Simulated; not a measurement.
# BaCdP2O8, r2SCAN: a self-consistent calculation at fixed positions

Program: an electronic-structure code (development build), plane waves with its own PAW datasets. The cell is a known structure type with other elements put in, then strained and with its atoms displaced. It was generated, and needn't be a real material.

## Input

Lengths are in Å, energies in eV and positions fractional. Keys for the starting density, mixing and convergence are left out.

```yaml
crystal:
  lattice:
    - [4.014965, 2.551472, -0.119989]
    - [4.008783, -2.541792, 0.013349]
    - [0.715339, 0.200757, -7.874241]
  atoms:
    - { symbol: Ba, position: [0.019276, 0.9936, 0.989645] }
    - { symbol: Cd, position: [0.00038, 0.008575, 0.498517] }
    - { symbol: P, position: [0.629909, 0.619315, 0.700559] }
    - { symbol: P, position: [0.373713, 0.374512, 0.289562] }
    - { symbol: O, position: [0.777997, 0.264985, 0.689171] }
    - { symbol: O, position: [0.717888, 0.255677, 0.312311] }
    - { symbol: O, position: [0.231631, 0.722463, 0.308878] }
    - { symbol: O, position: [0.281152, 0.765056, 0.692162] }
    - { symbol: O, position: [0.765067, 0.757168, 0.554147] }
    - { symbol: O, position: [0.227903, 0.249995, 0.438224] }
    - { symbol: O, position: [0.68714, 0.67815, 0.882815] }
    - { symbol: O, position: [0.318758, 0.317594, 0.113305] }
kpoints:
  mp_grid: { grid: [4, 4, 3], shift: [0.5, 0.0, 0.0] }
magnetization:
  spin_polarized: false
scf:
  occupations: { method: fermi_dirac }
  lower_state_search: "off"
hamiltonian:
  pseudopotentials: { kind: paw }
  xc: r2scan
basis:
  ecutwfc: 500
```

## Result

- Free energy: -20302.4309 eV per cell, -1691.8692 eV per atom (its zero depends on the PAW datasets)
- Energy extrapolated to zero smearing: -20302.3515 eV per cell
- Valence electrons: 88
- k-points at the start of the run: 24
- Spin: not polarised

Electrons near each atom are the smooth valence density's integral over a sphere (radii in Å: Ba 1.40, Cd 1.40, P 1.39, O 0.95). The spheres may overlap, only waves up to 11 Å⁻¹ are summed, and the values aren't ionic charges.

| Atom | Electrons |
|---|---|
| Ba 1 | 7.33 |
| Cd 2 | 19.80 |
| P 3 | 10.06 |
| P 4 | 10.37 |
| O 5 | 5.98 |
| O 6 | 5.95 |
| O 7 | 5.98 |
| O 8 | 5.97 |
| O 9 | 5.96 |
| O 10 | 5.98 |
| O 11 | 5.84 |
| O 12 | 5.90 |

Long-wave Fourier components of the smooth valence density, as its integral over the cell times exp(-iG·r), in electrons:

| h k l | d, Å | Re | Im |
|---|---|---|---|
| 0 0 1 | 7.856 | -23.3 | 0.16 |
| 0 1 0 | 4.295 | 12.3 | -0.82 |
| 1 0 0 | 4.285 | 14.2 | -0.62 |
| 1 1 0 | 3.991 | 23.5 | -1.79 |
| 1 0 1 | 3.929 | -26.6 | -0.47 |
| 0 0 2 | 3.928 | 10.3 | 1.22 |
| 0 1 1 | 3.789 | -25.3 | 2.04 |
| 0 1 -1 | 3.750 | 0.40 | -0.16 |
| 1 1 1 | 3.717 | 0.44 | 1.08 |
| 1 0 -1 | 3.615 | -0.84 | -1.38 |
| 1 1 -1 | 3.418 | -25.4 | 0.60 |
| 1 0 2 | 3.050 | 18.3 | 0.86 |
| 1 1 2 | 2.957 | -0.52 | -0.06 |
| 0 1 2 | 2.917 | 17.3 | -0.71 |

This state isn't known to be the ground state.
